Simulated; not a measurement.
# Ge4Ce4Co2, a composed functional: a self-consistent calculation at fixed positions

Program: an electronic-structure code (development build), plane waves with its own PAW datasets. The cell is a known structure type with other elements put in, then strained and with its atoms displaced. It was generated, and needn't be a real material.

## Input

Lengths are in Å, energies in eV and positions fractional. Keys for the starting density, mixing and convergence are left out.

```yaml
crystal:
  lattice:
    - [7.424654, 0.075539, 0.054474]
    - [0.075539, 7.344886, 0.07364]
    - [0.032107, 0.043403, 4.368087]
  atoms:
    - { symbol: Ge, position: [0.363599, 0.894638, 0.99292] }
    - { symbol: Ge, position: [0.117203, 0.368906, 0.039815] }
    - { symbol: Ge, position: [0.627527, 0.113669, 0.990464] }
    - { symbol: Ge, position: [0.887157, 0.624118, 0.045734] }
    - { symbol: Ce, position: [0.18628, 0.66337, 0.51306] }
    - { symbol: Ce, position: [0.342321, 0.184077, 0.480977] }
    - { symbol: Ce, position: [0.832568, 0.300187, 0.496034] }
    - { symbol: Ce, position: [0.693498, 0.797609, 0.534617] }
    - { symbol: Co, position: [0.992043, 0.040872, 0.994786] }
    - { symbol: Co, position: [0.459596, 0.514871, 0.979336] }
kpoints:
  mp_grid: { grid: [3, 3, 4], shift: [0.0, 0.0, 0.0] }
magnetization:
  spin_polarized: false
scf:
  occupations: { method: fermi_dirac }
  lower_state_search: "off"
hamiltonian:
  pseudopotentials: { kind: paw }
  xc: { exchange: { b88: 0.8, slater: 0.2 }, correlation: lda }
basis:
  ecutwfc: 420
```

## Result

- Free energy: -54003.8066 eV per cell, -5400.3807 eV per atom (its zero depends on the PAW datasets)
- Energy extrapolated to zero smearing: -54003.3388 eV per cell
- Valence electrons: 138
- k-points at the start of the run: 19
- Spin: not polarised

Electrons near each atom are the smooth valence density's integral over a sphere (radii in Å: Ge 1.40, Ce 1.40, Co 1.39). The spheres may overlap, only waves up to 11 Å⁻¹ are summed, and the values aren't ionic charges.

| Atom | Electrons |
|---|---|
| Ge 1 | 13.02 |
| Ge 2 | 13.18 |
| Ge 3 | 13.08 |
| Ge 4 | 13.13 |
| Ce 5 | 9.37 |
| Ce 6 | 9.38 |
| Ce 7 | 9.37 |
| Ce 8 | 9.34 |
| Co 9 | 16.26 |
| Co 10 | 16.19 |

Long-wave Fourier components of the smooth valence density, as its integral over the cell times exp(-iG·r), in electrons:

| h k l | d, Å | Re | Im |
|---|---|---|---|
| 1 0 0 | 7.423 | 2.35 | -3.53 |
| 0 1 0 | 7.343 | 0.24 | -4.07 |
| 1 1 0 | 5.274 | -1.78 | 0.63 |
| 1 -1 0 | 5.168 | -1.62 | 9.56 |
| 0 0 1 | 4.367 | 45.4 | -1.42 |
| 1 0 1 | 3.788 | 0.79 | -10.1 |
| 0 1 1 | 3.786 | 0.42 | 0.85 |
| 1 0 -1 | 3.741 | 2.35 | 2.71 |
| 0 1 -1 | 3.721 | 5.07 | -6.02 |
| 2 0 0 | 3.712 | 12.1 | 10.6 |
| 0 2 0 | 3.671 | 12.1 | -12.7 |
| 1 1 1 | 3.405 | 8.43 | 5.49 |
| 1 -1 -1 | 3.342 | 9.80 | 5.47 |
| 2 1 0 | 3.340 | -13.8 | -8.90 |

This state isn't known to be the ground state.
